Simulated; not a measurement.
# Se8As8Nd8, a composed functional: a self-consistent calculation at fixed positions

Program: an electronic-structure code (development build), plane waves with its own PAW datasets. The cell is strained, with displaced atoms. It was generated, and needn't be a real material.

## Input

Lengths are in Å, energies in eV and positions fractional. Keys for the starting density, mixing and convergence are left out.

```yaml
crystal:
  lattice:
    - [8.093045, -0.003372, -0.001407]
    - [-0.001686, 4.044884, 0.000675]
    - [-0.003075, 0.002949, 17.677206]
  atoms:
    - { symbol: Se, position: [0.119417, 0.766656, 0.174167] }
    - { symbol: Se, position: [0.652534, 0.753586, 0.192538] }
    - { symbol: Se, position: [0.143742, 0.740428, 0.709347] }
    - { symbol: Se, position: [0.599641, 0.711752, 0.694797] }
    - { symbol: Se, position: [0.351476, 0.262846, 0.825833] }
    - { symbol: Se, position: [0.861598, 0.19903, 0.820838] }
    - { symbol: Se, position: [0.343946, 0.297674, 0.322183] }
    - { symbol: Se, position: [0.888521, 0.255194, 0.310004] }
    - { symbol: As, position: [0.092882, 0.323319, 0.011717] }
    - { symbol: As, position: [0.613772, 0.209766, 0.00025] }
    - { symbol: As, position: [0.112115, 0.333592, 0.510165] }
    - { symbol: As, position: [0.594728, 0.216451, 0.494515] }
    - { symbol: As, position: [0.383094, 0.765669, 0.987266] }
    - { symbol: As, position: [0.875967, 0.745654, 0.015293] }
    - { symbol: As, position: [0.338461, 0.825862, 0.502351] }
    - { symbol: As, position: [0.852385, 0.718015, 0.501907] }
    - { symbol: Nd, position: [0.099047, 0.782263, 0.349989] }
    - { symbol: Nd, position: [0.582187, 0.789449, 0.360478] }
    - { symbol: Nd, position: [0.112611, 0.751741, 0.86889] }
    - { symbol: Nd, position: [0.597514, 0.761502, 0.851645] }
    - { symbol: Nd, position: [0.372318, 0.281791, 0.644284] }
    - { symbol: Nd, position: [0.866374, 0.276805, 0.640992] }
    - { symbol: Nd, position: [0.36491, 0.103369, 0.152095] }
    - { symbol: Nd, position: [0.864587, 0.235032, 0.146321] }
kpoints:
  mp_grid: { grid: [3, 5, 1], shift: [0.5, 0.5, 0.0] }
magnetization:
  spin_polarized: false
scf:
  occupations: { method: fermi_dirac }
  lower_state_search: "off"
hamiltonian:
  pseudopotentials: { kind: paw }
  xc:
    exchange: { pbe: { weight: 1.0, kappa: 1.144, mu: 0.1253 } }
    correlation: { pbe: { weight: 1.0, beta: 0.037 } }
basis:
  ecutwfc: 420
```

## Result

- Free energy: -139977.1415 eV per cell, -5832.3809 eV per atom (its zero depends on the PAW datasets)
- Energy extrapolated to zero smearing: -139974.7682 eV per cell
- Valence electrons: 360
- k-points at the start of the run: 8
- Spin: not polarised

Electrons near each atom are the smooth valence density's integral over a sphere (radii in Å: Se 1.40, As 1.40, Nd 1.40). The spheres may overlap, only waves up to 11 Å⁻¹ are summed, and the values aren't ionic charges.

| Atom | Electrons |
|---|---|
| Se 1 | 15.27 |
| Se 2 | 15.17 |
| Se 3 | 15.07 |
| Se 4 | 15.19 |
| Se 5 | 15.12 |
| Se 6 | 15.08 |
| Se 7 | 15.17 |
| Se 8 | 15.16 |
| As 9 | 13.96 |
| As 10 | 13.86 |
| As 11 | 13.95 |
| As 12 | 13.92 |
| As 13 | 13.93 |
| As 14 | 13.98 |
| As 15 | 13.96 |
| As 16 | 13.89 |
| Nd 17 | 11.58 |
| Nd 18 | 11.52 |
| Nd 19 | 11.55 |
| Nd 20 | 11.57 |
| Nd 21 | 11.56 |
| Nd 22 | 11.46 |
| Nd 23 | 11.64 |
| Nd 24 | 11.63 |

Long-wave Fourier components of the smooth valence density, as its integral over the cell times exp(-iG·r), in electrons:

| h k l | d, Å | Re | Im |
|---|---|---|---|
| 0 0 1 | 17.677 | 4.42 | -1.01 |
| 0 0 2 | 8.839 | 5.02 | 3.26 |
| 1 0 0 | 8.093 | 2.40 | -6.04 |
| 1 0 -1 | 7.359 | 0.94 | 13.1 |
| 1 0 1 | 7.358 | 9.89 | -5.44 |
| 1 0 -2 | 5.970 | -6.85 | 7.97 |
| 1 0 2 | 5.968 | 6.13 | -5.43 |
| 0 0 3 | 5.892 | -6.61 | -2.16 |
| 1 0 -3 | 4.764 | -3.46 | 0.06 |
| 1 0 3 | 4.763 | -2.79 | -3.35 |
| 0 0 4 | 4.419 | 25.9 | -5.39 |
| 2 0 0 | 4.046 | 2.64 | 2.34 |
| 0 1 0 | 4.045 | 4.18 | 6.04 |
| 2 0 -1 | 3.945 | 3.09 | -1.08 |

This state isn't known to be the ground state.
